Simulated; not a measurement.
# Sb4Ca8, PBE: a self-consistent calculation at fixed positions

Program: an electronic-structure code (development build), plane waves with its own PAW datasets. The cell is strained, with displaced atoms. It was generated, and needn't be a real material.

## Input

Lengths are in Å, energies in eV and positions fractional. Keys for the starting density, mixing and convergence are left out.

```yaml
crystal:
  lattice:
    - [-0.033028, 9.449624, -0.022676]
    - [4.766961, -0.016514, -0.008684]
    - [2.390397, 2.37396, -8.474189]
  atoms:
    - { symbol: Sb, position: [0.073566, 0.121927, 0.72318] }
    - { symbol: Sb, position: [0.57466, 0.128529, 0.729056] }
    - { symbol: Ca, position: [0.328459, 0.651427, 0.688427] }
    - { symbol: Ca, position: [0.843704, 0.652371, 0.687905] }
    - { symbol: Ca, position: [0.167449, 0.333377, 0.339208] }
    - { symbol: Ca, position: [0.657431, 0.332829, 0.360733] }
    - { symbol: Ca, position: [0.263884, 0.00202, 0.997303] }
    - { symbol: Ca, position: [0.756604, 0.04642, 0.987943] }
    - { symbol: Ca, position: [0.997027, 0.481138, 0.01762] }
    - { symbol: Ca, position: [0.508919, 0.502248, 0.001137] }
    - { symbol: Sb, position: [0.436001, 0.8716, 0.289164] }
    - { symbol: Sb, position: [0.923357, 0.845036, 0.304038] }
kpoints:
  mp_grid: { grid: [2, 4, 2], shift: [0.0, 0.5, 0.0] }
magnetization:
  spin_polarized: false
scf:
  occupations: { method: fermi_dirac }
  lower_state_search: "off"
hamiltonian:
  pseudopotentials: { kind: paw }
  xc: pbe
basis:
  ecutwfc: 420
```

## Result

- Free energy: -40482.8934 eV per cell, -3373.5745 eV per atom (its zero depends on the PAW datasets)
- Energy extrapolated to zero smearing: -40482.8524 eV per cell
- Valence electrons: 140
- k-points at the start of the run: 8
- Spin: not polarised

Electrons near each atom are the smooth valence density's integral over a sphere (radii in Å: Sb 1.40, Ca 1.40). The spheres may overlap, only waves up to 11 Å⁻¹ are summed, and the values aren't ionic charges.

| Atom | Electrons |
|---|---|
| Sb 1 | 13.20 |
| Sb 2 | 13.22 |
| Ca 3 | 8.37 |
| Ca 4 | 8.40 |
| Ca 5 | 8.35 |
| Ca 6 | 8.36 |
| Ca 7 | 8.45 |
| Ca 8 | 8.48 |
| Ca 9 | 8.44 |
| Ca 10 | 8.47 |
| Sb 11 | 13.16 |
| Sb 12 | 13.15 |

Long-wave Fourier components of the smooth valence density, as its integral over the cell times exp(-iG·r), in electrons:

| h k l | d, Å | Re | Im |
|---|---|---|---|
| 1 0 0 | 9.090 | -0.57 | 1.07 |
| 0 0 1 | 8.464 | 6.56 | 2.78 |
| 1 0 1 | 7.262 | -1.64 | 0.09 |
| 1 0 -1 | 5.492 | -1.07 | -0.93 |
| 0 1 1 | 4.593 | 12.9 | -1.00 |
| 0 1 0 | 4.584 | 15.1 | -2.13 |
| 2 0 1 | 4.556 | 13.4 | -1.20 |
| 2 0 0 | 4.545 | 15.2 | 0.48 |
| 1 0 2 | 4.314 | -3.04 | 0.15 |
| 1 -1 0 | 4.234 | -2.75 | -1.54 |
| 0 0 2 | 4.232 | -26.6 | 8.92 |
| 1 1 1 | 4.214 | 0.58 | 1.38 |
| 1 -1 -1 | 3.994 | -2.83 | 1.45 |
| 1 1 0 | 3.966 | -0.61 | 0.20 |

This state isn't known to be the ground state.
